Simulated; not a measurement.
# O3PrFe, LDA with spin-orbit coupling: a self-consistent calculation at fixed positions

Program: an electronic-structure code (development build), plane waves with its own PAW datasets. The cell is a known structure type with other elements put in, at an estimated volume. It was generated, and needn't be a real material.

## Input

Lengths are in Å, energies in eV and positions fractional. Keys for the starting density, mixing and convergence are left out.

```yaml
crystal:
  lattice:
    - [3.920224, 0.0, 0.0]
    - [0.0, 3.920224, 0.0]
    - [0.0, 0.0, 3.920224]
  atoms:
    - { symbol: O, position: [0.5, 0.5, 0.0] }
    - { symbol: O, position: [0.0, 0.5, 0.5] }
    - { symbol: O, position: [0.5, 0.0, 0.5] }
    - { symbol: Pr, position: [0.0, 0.0, 0.0], spin: 2, spin_axis: [0.0, 0.0, 1.0] }
    - { symbol: Fe, position: [0.5, 0.5, 0.5], spin: -4, spin_axis: [0.0, 0.0, 1.0] }
kpoints:
  mp_grid: { grid: [5, 5, 5], shift: [0.5, 0.5, 0.5] }
magnetization:
  noncollinear: true
  spin_orbit: true
scf:
  occupations: { method: fermi_dirac }
hamiltonian:
  pseudopotentials: { kind: paw_fr }
  xc: lda
basis:
  ecutwfc: 420
```

## Result

- Free energy: -12848.1362 eV per cell, -2569.6272 eV per atom (its zero depends on the PAW datasets)
- Energy extrapolated to zero smearing: -12847.9644 eV per cell
- Valence electrons: 47
- k-points at the start of the run: 18
- Spin: spinor wavefunctions
- Total spin moment of the cell: about (0.0, 0.0, -1.1) μB

Electrons near each atom are the smooth valence density's integral over a sphere (radii in Å: O 0.95, Pr 1.40, Fe 1.40). The spheres may overlap, only waves up to 11 Å⁻¹ are summed, and the values aren't ionic charges. The spin moments are the program's own, under a smooth weight round each atom that overlaps its neighbours', so an atom can show some of a neighbour's spin and they needn't add up to the total.

| Atom | Electrons | Spin moment (x, y, z), μB |
|---|---|---|
| O 1 | 5.63 | 0.00, 0.00, -0.33 |
| O 2 | 5.63 | 0.00, 0.00, -0.33 |
| O 3 | 5.63 | 0.00, 0.00, -0.33 |
| Pr 4 | 10.24 | 0.00, 0.00, 1.87 |
| Fe 5 | 16.50 | 0.00, 0.00, -2.65 |

Long-wave Fourier components of the smooth valence density, as the integral over the cell of the density times exp(-iG·r), in electrons:

| h k l | d, Å | Re | Im |
|---|---|---|---|
| 0 0 1 | 3.920 | -10.3 | 0.00 |
| 0 1 0 | 3.920 | -10.3 | 0.00 |
| 1 0 0 | 3.920 | -10.3 | 0.00 |
| 0 1 1 | 2.772 | 11.5 | 0.00 |
| 0 1 -1 | 2.772 | 11.5 | 0.00 |
| 1 0 1 | 2.772 | 11.5 | 0.00 |
| 1 0 -1 | 2.772 | 11.5 | 0.00 |
| 1 1 0 | 2.772 | 11.5 | 0.00 |
| 1 -1 0 | 2.772 | 11.5 | 0.00 |
| 1 1 1 | 2.263 | 4.57 | 0.00 |
| 1 1 -1 | 2.263 | 4.57 | 0.00 |
| 1 -1 1 | 2.263 | 4.57 | 0.00 |
| 1 -1 -1 | 2.263 | 4.57 | 0.00 |
| 0 0 2 | 1.960 | 19.2 | 0.00 |

This state isn't known to be the ground state. An open f shell has many self-consistent states, and a run often ends in a higher one.
